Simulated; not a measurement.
# Si2EuAg2, r2SCAN: a self-consistent calculation at fixed positions

Program: an electronic-structure code (development build), plane waves with its own PAW datasets. The cell is a known structure type with other elements put in, then strained and with its atoms displaced. It was generated, and needn't be a real material.

## Input

Lengths are in Å, energies in eV and positions fractional. Keys for the starting density, mixing and convergence are left out.

```yaml
crystal:
  lattice:
    - [-0.029597, 4.126401, -0.004217]
    - [4.187803, -0.029597, 0.028989]
    - [2.041938, 2.053809, -5.366244]
  atoms:
    - { symbol: Si, position: [0.333525, 0.40689, 0.245767] }
    - { symbol: Si, position: [0.553856, 0.642726, 0.778814] }
    - { symbol: Eu, position: [0.112677, 0.115763, 0.985507] }
    - { symbol: Ag, position: [0.687806, 0.358729, 0.483793] }
    - { symbol: Ag, position: [0.183087, 0.74308, 0.481296] }
kpoints:
  mp_grid: { grid: [5, 5, 4], shift: [0.5, 0.5, 0.5] }
magnetization:
  spin_polarized: true
scf:
  occupations: { method: fermi_dirac }
hamiltonian:
  pseudopotentials: { kind: paw }
  xc: r2scan
basis:
  ecutwfc: 500
```

## Result

- Free energy: -25265.4105 eV per cell, -5053.0821 eV per atom (its zero depends on the PAW datasets)
- Energy extrapolated to zero smearing: -25265.3586 eV per cell
- Valence electrons: 63
- k-points at the start of the run: 50
- Spin: collinear
- Total spin moment of the cell: about 6.8 μB

Electrons near each atom are the smooth valence density's integral over a sphere (radii in Å: Si 1.40, Eu 1.40, Ag 1.40). The spheres may overlap, only waves up to 11 Å⁻¹ are summed, and the values aren't ionic charges. The spin moments are the program's own, from other spheres that don't overlap.

| Atom | Electrons | Spin moment, μB |
|---|---|---|
| Si 1 | 3.78 | -0.01 |
| Si 2 | 3.59 | 0.00 |
| Eu 3 | 15.00 | 6.51 |
| Ag 4 | 18.50 | 0.00 |
| Ag 5 | 18.48 | -0.01 |

Long-wave Fourier components of the smooth valence density, as the integral over the cell of the density times exp(-iG·r), in electrons:

| h k l | d, Å | Re | Im |
|---|---|---|---|
| 0 0 1 | 5.378 | -18.5 | -2.40 |
| 0 1 0 | 3.920 | -3.99 | -4.17 |
| 0 1 1 | 3.884 | 17.1 | -8.62 |
| 1 0 1 | 3.855 | 6.37 | -7.94 |
| 1 0 0 | 3.850 | 6.54 | -8.54 |
| 1 -1 0 | 2.960 | -6.19 | -14.4 |
| 1 1 1 | 2.918 | -18.5 | -13.3 |
| 0 1 -1 | 2.742 | 14.4 | -9.99 |
| 1 0 2 | 2.709 | 9.11 | -3.84 |
| 0 1 2 | 2.705 | -0.30 | -3.97 |
| 1 0 -1 | 2.704 | 6.71 | -6.02 |
| 0 0 2 | 2.689 | 29.6 | 6.88 |
| 1 -1 1 | 2.606 | 22.7 | 16.7 |
| 1 -1 -1 | 2.581 | 25.5 | 11.6 |

This state isn't known to be the ground state.
